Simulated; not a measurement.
# Si4Dy2Au4, PBE: a self-consistent calculation at fixed positions

Program: an electronic-structure code (development build), plane waves with its own PAW datasets. The cell is strained, with displaced atoms. It was generated, and needn't be a real material.

## Input

Lengths are in Å, energies in eV and positions fractional. Keys for the starting density, mixing and convergence are left out.

```yaml
crystal:
  lattice:
    - [-2.000267, 2.272419, 4.848365]
    - [4.192536, -0.145743, 0.140356]
    - [1.708781, 6.292513, -4.751431]
  atoms:
    - { symbol: Si, position: [0.089296, 0.401687, 0.29628] }
    - { symbol: Si, position: [0.622227, 0.290039, 0.843731] }
    - { symbol: Si, position: [0.410549, 0.537274, 0.207832] }
    - { symbol: Si, position: [0.957949, 0.630576, 0.683834] }
    - { symbol: Dy, position: [0.029795, 0.01998, 0.984745] }
    - { symbol: Dy, position: [0.525431, 0.988056, 0.533211] }
    - { symbol: Au, position: [0.139421, 0.211402, 0.615863] }
    - { symbol: Au, position: [0.644087, 0.209165, 0.175581] }
    - { symbol: Au, position: [0.418166, 0.74817, 0.888136] }
    - { symbol: Au, position: [0.901282, 0.816001, 0.388915] }
kpoints:
  mp_grid: { grid: [4, 5, 3], shift: [0.0, 0.5, 0.0] }
magnetization:
  spin_polarized: false
scf:
  occupations: { method: fermi_dirac }
  lower_state_search: "off"
hamiltonian:
  pseudopotentials: { kind: paw }
  xc: pbe
basis:
  ecutwfc: 420
```

## Result

- Free energy: -76346.6594 eV per cell, -7634.6659 eV per atom (its zero depends on the PAW datasets)
- Energy extrapolated to zero smearing: -76345.8896 eV per cell
- Valence electrons: 132
- k-points at the start of the run: 31
- Spin: not polarised

Electrons near each atom are the smooth valence density's integral over a sphere (radii in Å: Si 1.40, Dy 1.40, Au 1.40). The spheres may overlap, only waves up to 11 Å⁻¹ are summed, and the values aren't ionic charges.

| Atom | Electrons |
|---|---|
| Si 1 | 4.05 |
| Si 2 | 3.78 |
| Si 3 | 3.95 |
| Si 4 | 3.82 |
| Dy 5 | 17.95 |
| Dy 6 | 17.97 |
| Au 7 | 18.26 |
| Au 8 | 18.22 |
| Au 9 | 18.19 |
| Au 10 | 18.29 |

Long-wave Fourier components of the smooth valence density, as its integral over the cell times exp(-iG·r), in electrons:

| h k l | d, Å | Re | Im |
|---|---|---|---|
| 0 0 1 | 7.755 | -4.50 | 1.07 |
| 1 0 0 | 5.248 | 0.02 | 0.96 |
| 1 0 -1 | 4.885 | -28.0 | -0.40 |
| 1 0 1 | 3.954 | 20.8 | -5.63 |
| 0 1 0 | 3.941 | 37.0 | -2.26 |
| 0 0 2 | 3.877 | 20.8 | -0.31 |
| 1 -1 0 | 3.751 | 4.16 | 7.93 |
| 1 -1 -1 | 3.749 | 15.8 | -0.92 |
| 0 1 1 | 3.639 | -8.94 | 2.28 |
| 1 0 -2 | 3.518 | 8.29 | -11.7 |
| 0 1 -1 | 3.400 | -0.68 | -0.35 |
| 1 -1 1 | 3.098 | -15.3 | 6.59 |
| 1 -1 -2 | 3.093 | 11.7 | -3.81 |
| 0 1 2 | 2.888 | -14.1 | 5.50 |

This state isn't known to be the ground state.
